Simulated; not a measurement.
# H4I6O2K2, revPBE: a self-consistent calculation at fixed positions

Program: an electronic-structure code (development build), plane waves with its own PAW datasets. The cell is a slab in vacuum. It was generated, and needn't be a real material.

## Input

Lengths are in Å, energies in eV and positions fractional. Keys for the starting density, mixing and convergence are left out.

```yaml
crystal:
  lattice:
    - [4.581652, 0.0, 0.0]
    - [0.212834, -8.232642, 0.0]
    - [0.0, 0.0, 26.01244186]
  atoms:
    - { symbol: H, position: [0.390951, 0.402638, 0.45890622] }
    - { symbol: H, position: [0.913597, 0.924644, 0.62149922] }
    - { symbol: H, position: [0.401926, 0.352798, 0.40398908] }
    - { symbol: H, position: [0.93615, 0.907869, 0.67323329] }
    - { symbol: I, position: [0.432778, 0.051413, 0.55280629] }
    - { symbol: I, position: [0.88989, 0.542774, 0.52977715] }
    - { symbol: O, position: [0.392756, 0.315258, 0.43401383] }
    - { symbol: O, position: [0.946915, 0.836964, 0.6395254] }
    - { symbol: I, position: [0.903276, 0.420962, 0.32676671] }
    - { symbol: I, position: [0.431797, 0.920627, 0.3662791] }
    - { symbol: K, position: [0.922658, 0.161744, 0.44703145] }
    - { symbol: K, position: [0.460606, 0.684558, 0.63020072] }
    - { symbol: I, position: [0.218971, 0.264661, 0.63194367] }
    - { symbol: I, position: [0.691324, 0.7284, 0.44271742] }
kpoints:
  mp_grid: { grid: [4, 3, 1], shift: [0.0, 0.0, 0.0] }
magnetization:
  spin_polarized: false
scf:
  occupations: { method: fermi_dirac }
  lower_state_search: "off"
hamiltonian:
  pseudopotentials: { kind: paw }
  xc: revpbe
efield:
  axis: 3
  dipole_correction: true
  amplitude: -0.085
basis:
  ecutwfc: 420
```

## Result

- Free energy: -49403.2410 eV per cell, -3528.8029 eV per atom (its zero depends on the PAW datasets)
- Energy extrapolated to zero smearing: -49403.1197 eV per cell
- Valence electrons: 136
- k-points at the start of the run: 7
- Spin: not polarised

Electrons near each atom are the smooth valence density's integral over a sphere (radii in Å: H 0.66, I 1.40, O 0.95, K 1.40). The spheres may overlap, only waves up to 11 Å⁻¹ are summed, and the values aren't ionic charges.

| Atom | Electrons |
|---|---|
| H 1 | 1.05 |
| H 2 | 1.35 |
| H 3 | 1.45 |
| H 4 | 0.86 |
| I 5 | 15.07 |
| I 6 | 15.13 |
| O 7 | 6.14 |
| O 8 | 6.02 |
| I 9 | 14.97 |
| I 10 | 15.06 |
| K 11 | 7.84 |
| K 12 | 7.84 |
| I 13 | 15.07 |
| I 14 | 15.02 |

Long-wave Fourier components of the smooth valence density, as its integral over the cell times exp(-iG·r), in electrons:

| h k l | d, Å | Re | Im |
|---|---|---|---|
| 0 0 1 | 26.012 | -105 | -5.94 |
| 0 0 2 | 13.006 | 37.9 | 3.01 |
| 0 0 3 | 8.671 | 17.8 | 5.09 |
| 0 1 0 | 8.233 | -1.95 | -1.28 |
| 0 1 1 | 7.849 | 1.77 | 3.74 |
| 0 1 -1 | 7.849 | -2.51 | -5.97 |
| 0 1 2 | 6.956 | -3.70 | 2.76 |
| 0 1 -2 | 6.956 | 9.01 | 7.39 |
| 0 0 4 | 6.503 | -31.1 | -6.67 |
| 0 1 3 | 5.970 | 12.4 | -9.49 |
| 0 1 -3 | 5.970 | -7.90 | -0.83 |
| 0 0 5 | 5.202 | 11.1 | -2.24 |
| 0 1 4 | 5.103 | -21.7 | 5.86 |
| 0 1 -4 | 5.103 | -4.21 | -4.01 |

This state isn't known to be the ground state.
